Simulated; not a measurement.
# Ti4H8O8, PBE: a self-consistent calculation at fixed positions

Program: an electronic-structure code (development build), plane waves with its own PAW datasets. The cell is a known structure type with other elements put in, at an estimated volume. It was generated, and needn't be a real material.

## Input

Lengths are in Å, energies in eV and positions fractional. Keys for the starting density, mixing and convergence are left out.

```yaml
crystal:
  lattice:
    - [-0.08530329, 0.0, 3.21450646]
    - [5.35058283, 0.0, 0.0]
    - [5.26527953, 9.65731114, 3.21450646]
  atoms:
    - { symbol: Ti, position: [0.84746, 0.84746, 0.15254], spin: 1.0 }
    - { symbol: Ti, position: [0.84746, 0.84746, 0.65254], spin: 1.0 }
    - { symbol: Ti, position: [0.15254, 0.15254, 0.34746], spin: -1.0 }
    - { symbol: Ti, position: [0.15254, 0.15254, 0.84746], spin: -1.0 }
    - { symbol: H, position: [0.162532, 0.675914, 0.338045] }
    - { symbol: H, position: [0.162532, 0.675914, 0.838045] }
    - { symbol: H, position: [0.838622, 0.352004, 0.161955] }
    - { symbol: H, position: [0.838622, 0.352004, 0.661955] }
    - { symbol: H, position: [0.832, 0.5, 0.0] }
    - { symbol: H, position: [0.832, 0.5, 0.5] }
    - { symbol: O, position: [0.489, 0.115, 0.0] }
    - { symbol: O, position: [0.489, 0.115, 0.5] }
    - { symbol: O, position: [0.2154, 0.5994, 0.2796] }
    - { symbol: O, position: [0.2154, 0.5994, 0.7796] }
    - { symbol: O, position: [0.7746, 0.1586, 0.2204] }
    - { symbol: O, position: [0.7746, 0.1586, 0.7204] }
    - { symbol: H, position: [0.25, 0.666, 0.0] }
    - { symbol: H, position: [0.25, 0.666, 0.5] }
    - { symbol: O, position: [0.942, 0.687, 0.0] }
    - { symbol: O, position: [0.942, 0.687, 0.5] }
kpoints:
  mp_grid: { grid: [6, 4, 2], shift: [0.5, 0.0, 0.5] }
magnetization:
  spin_polarized: true
scf:
  occupations: { method: cold, width: 0.2074 }
hamiltonian:
  pseudopotentials: { kind: paw }
  xc: pbe
basis:
  ecutwfc: 420
```

## Result

- Free energy: -14667.6255 eV per cell, -733.3813 eV per atom (its zero depends on the PAW datasets)
- Energy extrapolated to zero smearing: -14667.6389 eV per cell
- Valence electrons: 104
- k-points at the start of the run: 24
- Spin: collinear
- Total spin moment of the cell: about 0.0 μB

Electrons near each atom are the smooth valence density's integral over a sphere (radii in Å: Ti 1.40, H 0.66, O 0.95). The spheres may overlap, only waves up to 11 Å⁻¹ are summed, and the values aren't ionic charges. The spin moments are the program's own, from other spheres that don't overlap.

| Atom | Electrons | Spin moment, μB |
|---|---|---|
| Ti 1 | 11.08 | 0.97 |
| Ti 2 | 11.08 | 0.97 |
| Ti 3 | 11.08 | -0.97 |
| Ti 4 | 11.08 | -0.97 |
| H 5 | 1.23 | 0.00 |
| H 6 | 1.23 | 0.00 |
| H 7 | 1.23 | 0.00 |
| H 8 | 1.23 | 0.00 |
| H 9 | 0.85 | 0.00 |
| H 10 | 0.85 | 0.00 |
| O 11 | 5.60 | 0.00 |
| O 12 | 5.60 | 0.00 |
| O 13 | 5.96 | 0.00 |
| O 14 | 5.96 | 0.00 |
| O 15 | 5.96 | 0.00 |
| O 16 | 5.96 | 0.00 |
| H 17 | 0.98 | 0.00 |
| H 18 | 0.98 | 0.00 |
| O 19 | 5.96 | 0.00 |
| O 20 | 5.96 | 0.00 |

Long-wave Fourier components of the smooth valence density, as its integral over the cell times exp(-iG·r), in electrons:

| h k l | d, Å | Re | Im |
|---|---|---|---|
| 0 0 2 | 4.829 | -9.95 | 0.00 |
| 0 1 0 | 4.679 | 19.4 | 1.11 |
| 0 1 2 | 4.679 | 19.3 | 1.10 |
| 1 0 0 | 3.050 | 21.3 | 2.49 |
| 1 0 2 | 3.050 | 21.3 | 2.50 |
| 1 -1 0 | 2.788 | 5.42 | -3.70 |
| 0 1 -2 | 2.758 | -16.2 | 9.03 |
| 0 1 4 | 2.758 | -16.2 | 9.03 |
| 1 1 2 | 2.724 | 1.36 | -0.90 |
| 0 2 2 | 2.674 | 25.2 | 1.64 |
| 1 -1 2 | 2.414 | -3.53 | -22.6 |
| 1 -1 -2 | 2.414 | -3.53 | -22.6 |
| 0 0 4 | 2.414 | 8.12 | 0.00 |
| 1 1 0 | 2.372 | -8.28 | 19.5 |

This state isn't known to be the ground state.
